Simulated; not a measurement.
# TiMg11O12, PBE +U: a self-consistent calculation at fixed positions

Program: an electronic-structure code (development build), plane waves with its own PAW datasets. The cell is a crystal's, with a point defect. It was generated, and needn't be a real material.

## Input

Lengths are in Å, energies in eV and positions fractional. Keys for the starting density, mixing and convergence are left out.

```yaml
crystal:
  lattice:
    - [0.0, 4.21832429, 4.21832429]
    - [4.21832429, 0.0, 4.21832429]
    - [6.32748644, 6.32748644, 0.0]
  atoms:
    - { symbol: Ti, position: [0.0, 0.0, 0.0], spin: 2.0 }
    - { symbol: Mg, position: [0.0, 0.0, 0.333333333] }
    - { symbol: Mg, position: [0.0, 0.0, 0.666666667] }
    - { symbol: Mg, position: [0.0, 0.5, 0.0] }
    - { symbol: Mg, position: [0.0, 0.5, 0.333333333] }
    - { symbol: Mg, position: [0.0, 0.5, 0.666666667] }
    - { symbol: Mg, position: [0.5, 0.0, 0.0] }
    - { symbol: Mg, position: [0.5, 0.0, 0.333333333] }
    - { symbol: Mg, position: [0.5, 0.0, 0.666666667] }
    - { symbol: Mg, position: [0.5, 0.5, 0.0] }
    - { symbol: Mg, position: [0.5, 0.5, 0.333333333] }
    - { symbol: Mg, position: [0.5, 0.5, 0.666666667] }
    - { symbol: O, position: [0.25, 0.25, 0.166666667] }
    - { symbol: O, position: [0.25, 0.25, 0.5] }
    - { symbol: O, position: [0.256066287, 0.256066287, 0.829289142] }
    - { symbol: O, position: [0.256066287, 0.743933713, 0.170710858] }
    - { symbol: O, position: [0.25, 0.75, 0.5] }
    - { symbol: O, position: [0.256066287, 0.743933713, 0.829289142] }
    - { symbol: O, position: [0.743933713, 0.256066287, 0.170710858] }
    - { symbol: O, position: [0.75, 0.25, 0.5] }
    - { symbol: O, position: [0.743933713, 0.256066287, 0.829289142] }
    - { symbol: O, position: [0.743933713, 0.743933713, 0.170710858] }
    - { symbol: O, position: [0.75, 0.75, 0.5] }
    - { symbol: O, position: [0.75, 0.75, 0.833333333] }
kpoints:
  mp_grid: { grid: [4, 4, 3], shift: [0.0, 0.0, 0.0] }
magnetization:
  spin_polarized: true
scf:
  occupations: { method: fermi_dirac }
hamiltonian:
  pseudopotentials: { kind: paw }
  xc: pbe
  hubbard:
    projectors: all-electron-ortho-atomic
    sites: [{ species: Ti, l: d, u_eff: 4.37 }]
basis:
  ecutwfc: 420
```

## Result

- Free energy: -30501.4163 eV per cell, -1270.8923 eV per atom (its zero depends on the PAW datasets)
- Energy extrapolated to zero smearing: -30501.4163 eV per cell
- Valence electrons: 194
- k-points at the start of the run: 17
- Spin: collinear
- Total spin moment of the cell: about 2.0 μB

Electrons near each atom are the smooth valence density's integral over a sphere (radii in Å: Ti 1.40, Mg 1.40, O 0.95). The spheres may overlap, only waves up to 11 Å⁻¹ are summed, and the values aren't ionic charges. The spin moments are the program's own, from other spheres that don't overlap.

| Atom | Electrons | Spin moment, μB |
|---|---|---|
| Ti 1 | 11.31 | 1.34 |
| Mg 2 | 9.72 | 0.00 |
| Mg 3 | 9.72 | 0.00 |
| Mg 4 | 9.72 | 0.00 |
| Mg 5 | 9.72 | 0.00 |
| Mg 6 | 9.72 | 0.00 |
| Mg 7 | 9.72 | 0.00 |
| Mg 8 | 9.72 | 0.00 |
| Mg 9 | 9.72 | 0.00 |
| Mg 10 | 9.71 | 0.00 |
| Mg 11 | 9.84 | 0.00 |
| Mg 12 | 9.84 | 0.00 |
| O 13 | 5.79 | 0.00 |
| O 14 | 5.79 | 0.00 |
| O 15 | 5.80 | 0.01 |
| O 16 | 5.80 | 0.01 |
| O 17 | 5.79 | 0.00 |
| O 18 | 5.80 | 0.01 |
| O 19 | 5.80 | 0.01 |
| O 20 | 5.79 | 0.00 |
| O 21 | 5.80 | 0.01 |
| O 22 | 5.80 | 0.01 |
| O 23 | 5.79 | 0.00 |
| O 24 | 5.79 | 0.00 |

Eigenvalues of the Hubbard occupation matrices (spin up; spin down):

- Ti 1 3d: 0.07 0.15 0.15 0.98 0.98; 0.05 0.05 0.06 0.13 0.13

Long-wave Fourier components of the smooth valence density, as its integral over the cell times exp(-iG·r), in electrons:

| h k l | d, Å | Re | Im |
|---|---|---|---|
| 0 0 1 | 7.306 | 0.81 | 0.00 |
| 1 1 1 | 5.166 | 0.25 | 0.00 |
| 0 1 1 | 4.871 | 0.71 | 0.00 |
| 1 0 1 | 4.871 | 0.71 | 0.00 |
| 0 1 0 | 4.871 | -0.10 | 0.00 |
| 1 0 0 | 4.871 | -0.10 | 0.00 |
| 1 1 2 | 4.218 | -0.18 | 0.00 |
| 1 1 0 | 4.218 | 1.03 | 0.00 |
| 0 0 2 | 3.653 | -0.54 | 0.00 |
| 0 1 2 | 3.544 | 1.05 | 0.00 |
| 1 0 2 | 3.544 | 1.05 | 0.00 |
| 1 0 -1 | 3.544 | 0.02 | 0.00 |
| 0 1 -1 | 3.544 | 0.02 | 0.00 |
| 1 1 3 | 2.983 | 0.41 | 0.00 |

This state isn't known to be the ground state.
